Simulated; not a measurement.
# Bi6I2O2, PBE: a self-consistent calculation at fixed positions

Program: an electronic-structure code (development build), plane waves with its own PAW datasets. The cell is a known structure type with other elements put in, then strained and with its atoms displaced. It was generated, and needn't be a real material.

## Input

Lengths are in Å, energies in eV and positions fractional. Keys for the starting density, mixing and convergence are left out.

```yaml
crystal:
  lattice:
    - [3.670756, 6.307648, 0.020528]
    - [-3.668808, 6.306523, -0.013108]
    - [0.029933, 0.003812, 6.485464]
  atoms:
    - { symbol: Bi, position: [0.182463, 0.164991, 0.263095] }
    - { symbol: Bi, position: [0.870938, 0.354967, 0.791956] }
    - { symbol: Bi, position: [0.668225, 0.174502, 0.231626] }
    - { symbol: Bi, position: [0.868503, 0.820937, 0.738564] }
    - { symbol: Bi, position: [0.126453, 0.719137, 0.252755] }
    - { symbol: Bi, position: [0.300068, 0.86786, 0.740179] }
    - { symbol: I, position: [0.668192, 0.660225, 0.249314] }
    - { symbol: I, position: [0.301614, 0.364939, 0.768241] }
    - { symbol: O, position: [0.990561, 0.95626, 0.971098] }
    - { symbol: O, position: [0.017985, 0.958328, 0.495795] }
kpoints:
  mp_grid: { grid: [3, 3, 3], shift: [0.5, 0.0, 0.0] }
magnetization:
  spin_polarized: false
scf:
  occupations: { method: gaussian, width: 0.0222 }
  lower_state_search: "off"
hamiltonian:
  pseudopotentials: { kind: paw }
  xc: pbe
basis:
  ecutwfc: 420
```

## Result

- Free energy: -90533.7443 eV per cell, -9053.3744 eV per atom (its zero depends on the PAW datasets)
- Energy extrapolated to zero smearing: -90533.7428 eV per cell
- Valence electrons: 136
- k-points at the start of the run: 14
- Spin: not polarised

Electrons near each atom are the smooth valence density's integral over a sphere (radii in Å: Bi 1.40, I 1.40, O 0.95). The spheres may overlap, only waves up to 11 Å⁻¹ are summed, and the values aren't ionic charges.

| Atom | Electrons |
|---|---|
| Bi 1 | 12.65 |
| Bi 2 | 12.65 |
| Bi 3 | 12.64 |
| Bi 4 | 12.71 |
| Bi 5 | 12.71 |
| Bi 6 | 12.65 |
| I 7 | 15.00 |
| I 8 | 15.02 |
| O 9 | 5.54 |
| O 10 | 5.55 |

Long-wave Fourier components of the smooth valence density, as its integral over the cell times exp(-iG·r), in electrons:

| h k l | d, Å | Re | Im |
|---|---|---|---|
| 0 0 1 | 6.485 | 3.52 | 0.31 |
| 1 0 0 | 6.345 | 20.3 | -4.51 |
| 0 1 0 | 6.343 | 9.08 | 5.23 |
| 1 1 0 | 6.307 | 6.62 | 1.20 |
| 1 0 1 | 4.555 | 10.4 | 11.4 |
| 0 1 -1 | 4.551 | -6.53 | -1.34 |
| 1 1 1 | 4.524 | -3.94 | -1.64 |
| 1 1 -1 | 4.519 | 4.82 | 3.29 |
| 0 1 1 | 4.518 | -0.55 | -8.71 |
| 1 0 -1 | 4.516 | -10.4 | -3.95 |
| 1 -1 0 | 3.670 | 15.1 | -11.2 |
| 2 1 0 | 3.649 | 12.9 | 4.65 |
| 1 2 0 | 3.648 | 14.6 | 9.79 |
| 0 0 2 | 3.243 | -61.6 | 5.94 |

This state isn't known to be the ground state.
